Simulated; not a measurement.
# Ba2Br2F2, r2SCAN: a self-consistent calculation at fixed positions

Program: an electronic-structure code (development build), plane waves with its own PAW datasets. The cell matches entry 9011174 of the Crystallography Open Database, at 0.985 times its volume per atom.

## Input

Lengths are in Å, energies in eV and positions fractional. Keys for the starting density, mixing and convergence are left out.

```yaml
crystal:
  lattice:
    - [4.484895, 0.0, 0.0]
    - [0.0, 4.484895, 0.0]
    - [0.0, 0.0, 7.402862]
  atoms:
    - { symbol: Ba, position: [0.25, 0.25, 0.1911] }
    - { symbol: Ba, position: [0.75, 0.75, 0.8089] }
    - { symbol: Br, position: [0.25, 0.25, 0.6497] }
    - { symbol: Br, position: [0.75, 0.75, 0.3503] }
    - { symbol: F, position: [0.75, 0.25, 0.0] }
    - { symbol: F, position: [0.25, 0.75, 0.0] }
kpoints:
  mp_grid: { grid: [4, 4, 3], shift: [0.5, 0.5, 0.0] }
magnetization:
  spin_polarized: false
scf:
  occupations: { method: fermi_dirac }
  lower_state_search: "off"
hamiltonian:
  pseudopotentials: { kind: paw }
  xc: r2scan
basis:
  ecutwfc: 500
```

## Result

- Free energy: -19148.9804 eV per cell, -3191.4967 eV per atom (its zero depends on the PAW datasets)
- Energy extrapolated to zero smearing: -19148.9804 eV per cell
- Valence electrons: 48
- k-points at the start of the run: 6
- Spin: not polarised

Electrons near each atom are the smooth valence density's integral over a sphere (radii in Å: Ba 1.40, Br 1.40, F 0.96). The spheres may overlap, only waves up to 11 Å⁻¹ are summed, and the values aren't ionic charges.

| Atom | Electrons |
|---|---|
| Ba 1 | 7.34 |
| Ba 2 | 7.34 |
| Br 3 | 6.16 |
| Br 4 | 6.16 |
| F 5 | 6.74 |
| F 6 | 6.74 |

Long-wave Fourier components of the smooth valence density, as its integral over the cell times exp(-iG·r), in electrons:

| h k l | d, Å | Re | Im |
|---|---|---|---|
| 0 0 1 | 7.403 | 12.2 | 0.00 |
| 0 1 1 | 3.836 | -2.44 | 0.00 |
| 0 1 -1 | 3.836 | 2.44 | 0.00 |
| 1 0 1 | 3.836 | -2.44 | 0.00 |
| 1 0 -1 | 3.836 | 2.44 | 0.00 |
| 0 0 2 | 3.701 | 2.74 | 0.00 |
| 1 1 0 | 3.171 | -2.55 | 0.00 |
| 1 -1 0 | 3.171 | 2.55 | 0.00 |
| 1 1 1 | 2.915 | 11.8 | 0.00 |
| 1 1 -1 | 2.915 | 11.8 | 0.00 |
| 1 -1 1 | 2.915 | -11.8 | 0.00 |
| 1 -1 -1 | 2.915 | -11.8 | 0.00 |
| 0 1 2 | 2.855 | -9.22 | 0.00 |
| 0 1 -2 | 2.855 | 9.22 | 0.00 |

This state isn't known to be the ground state.
